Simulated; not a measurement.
# Ti2O4, revPBE: a self-consistent calculation at fixed positions

Program: an electronic-structure code (development build), plane waves with its own PAW datasets. The cell is strained, with displaced atoms. It was generated, and needn't be a real material.

## Input

Lengths are in Å, energies in eV and positions fractional. Keys for the starting density, mixing and convergence are left out.

```yaml
crystal:
  lattice:
    - [-1.85943448, 1.89380471, 4.69641981]
    - [1.94942499, -1.88245631, 4.72767819]
    - [1.82776833, 1.85079016, -4.69190909]
  atoms:
    - { symbol: Ti, position: [0.02605143, 0.9829948, 0.99907385] }
    - { symbol: Ti, position: [0.71705631, 0.25864683, 0.51301742] }
    - { symbol: O, position: [0.14362296, 0.19228744, 0.98665586] }
    - { symbol: O, position: [0.96174282, 0.42887247, 0.54711752] }
    - { symbol: O, position: [0.55068192, 0.0724174, 0.4964254] }
    - { symbol: O, position: [0.8589536, 0.82317492, 0.05531128] }
kpoints:
  mp_grid: { grid: [5, 5, 7], shift: [0.0, 0.5, 0.0] }
magnetization:
  spin_polarized: false
scf:
  occupations: { method: fermi_dirac }
  lower_state_search: "off"
hamiltonian:
  pseudopotentials: { kind: paw }
  xc: revpbe
basis:
  ecutwfc: 420
```

## Result

- Free energy: -7283.2895 eV per cell, -1213.8816 eV per atom (its zero depends on the PAW datasets)
- Energy extrapolated to zero smearing: -7283.2895 eV per cell
- Valence electrons: 48
- k-points at the start of the run: 88
- Spin: not polarised

Electrons near each atom are the smooth valence density's integral over a sphere (radii in Å: Ti 1.40, O 0.95). The spheres may overlap, only waves up to 11 Å⁻¹ are summed, and the values aren't ionic charges.

| Atom | Electrons |
|---|---|
| Ti 1 | 13.18 |
| Ti 2 | 13.26 |
| O 3 | 6.03 |
| O 4 | 5.81 |
| O 5 | 6.08 |
| O 6 | 5.80 |

Long-wave Fourier components of the smooth valence density, as its integral over the cell times exp(-iG·r), in electrons:

| h k l | d, Å | Re | Im |
|---|---|---|---|
| 1 1 -1 | 4.711 | 0.06 | -2.54 |
| 0 1 0 | 3.529 | 11.5 | -11.7 |
| 1 0 0 | 3.483 | 12.5 | 9.13 |
| 1 0 -1 | 3.482 | 14.9 | -12.6 |
| 0 1 -1 | 3.476 | 8.86 | 14.5 |
| 1 -1 0 | 2.682 | -0.19 | -2.88 |
| 0 0 1 | 2.637 | -0.05 | 0.60 |
| 1 2 -1 | 2.438 | -1.90 | -1.61 |
| 2 1 -1 | 2.409 | 0.29 | -0.23 |
| 1 2 -2 | 2.403 | -0.80 | 0.88 |
| 2 1 -2 | 2.393 | -3.08 | -5.01 |
| 2 2 -2 | 2.356 | 8.06 | 1.41 |
| 0 2 -1 | 2.342 | 1.80 | 0.38 |
| 2 0 -1 | 2.319 | 1.91 | 0.14 |

This state isn't known to be the ground state.
